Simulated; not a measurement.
# Mn2Au2, PBE: a self-consistent calculation at fixed positions

Program: an electronic-structure code (development build), plane waves with its own PAW datasets. The cell is a crystal's, with a point defect. It was generated, and needn't be a real material.

## Input

Lengths are in Å, energies in eV and positions fractional. Keys for the starting density, mixing and convergence are left out.

```yaml
crystal:
  lattice:
    - [3.126406, 0.004143, -3.123471]
    - [0.005586, 3.141248, 0.001442]
    - [3.117276, 0.007028, 3.114341]
  atoms:
    - { symbol: Mn, position: [0.995555, 0.478159, 0.494781] }
    - { symbol: Au, position: [0.456343, 0.499284, 0.987575] }
    - { symbol: Mn, position: [0.020411, 0.952464, 0.018564] }
    - { symbol: Au, position: [0.507912, 0.992787, 0.459546] }
kpoints:
  mp_grid: { grid: [4, 6, 4], shift: [0.5, 0.0, 0.5] }
magnetization:
  spin_polarized: false
scf:
  occupations: { method: fermi_dirac }
  lower_state_search: "off"
hamiltonian:
  pseudopotentials: { kind: paw }
  xc: pbe
basis:
  ecutwfc: 420
```

## Result

- Free energy: -34093.2077 eV per cell, -8523.3019 eV per atom (its zero depends on the PAW datasets)
- Energy extrapolated to zero smearing: -34093.0595 eV per cell
- Valence electrons: 68
- k-points at the start of the run: 48
- Spin: not polarised

Electrons near each atom are the smooth valence density's integral over a sphere (radii in Å: Mn 1.40, Au 1.40). The spheres may overlap, only waves up to 11 Å⁻¹ are summed, and the values aren't ionic charges.

| Atom | Electrons |
|---|---|
| Mn 1 | 14.37 |
| Au 2 | 18.10 |
| Mn 3 | 14.49 |
| Au 4 | 18.05 |

Long-wave Fourier components of the smooth valence density, as its integral over the cell times exp(-iG·r), in electrons:

| h k l | d, Å | Re | Im |
|---|---|---|---|
| 1 0 0 | 4.419 | -4.58 | -4.57 |
| 0 0 1 | 4.406 | 0.35 | -4.47 |
| 0 1 0 | 3.141 | -0.38 | 2.20 |
| 1 0 1 | 3.122 | 0.20 | -5.00 |
| 1 0 -1 | 3.119 | -0.32 | -6.05 |
| 1 1 0 | 2.563 | -0.40 | 2.85 |
| 0 1 1 | 2.562 | -1.17 | -0.49 |
| 1 -1 0 | 2.558 | -1.10 | 0.74 |
| 0 1 -1 | 2.554 | -1.93 | 7.51 |
| 1 1 1 | 2.218 | 32.0 | 6.98 |
| 1 -1 -1 | 2.214 | 31.8 | -4.92 |
| 1 1 -1 | 2.212 | 32.0 | 2.95 |
| 1 -1 1 | 2.210 | 31.0 | -0.77 |
| 2 0 0 | 2.210 | 31.4 | 1.83 |

This state isn't known to be the ground state.
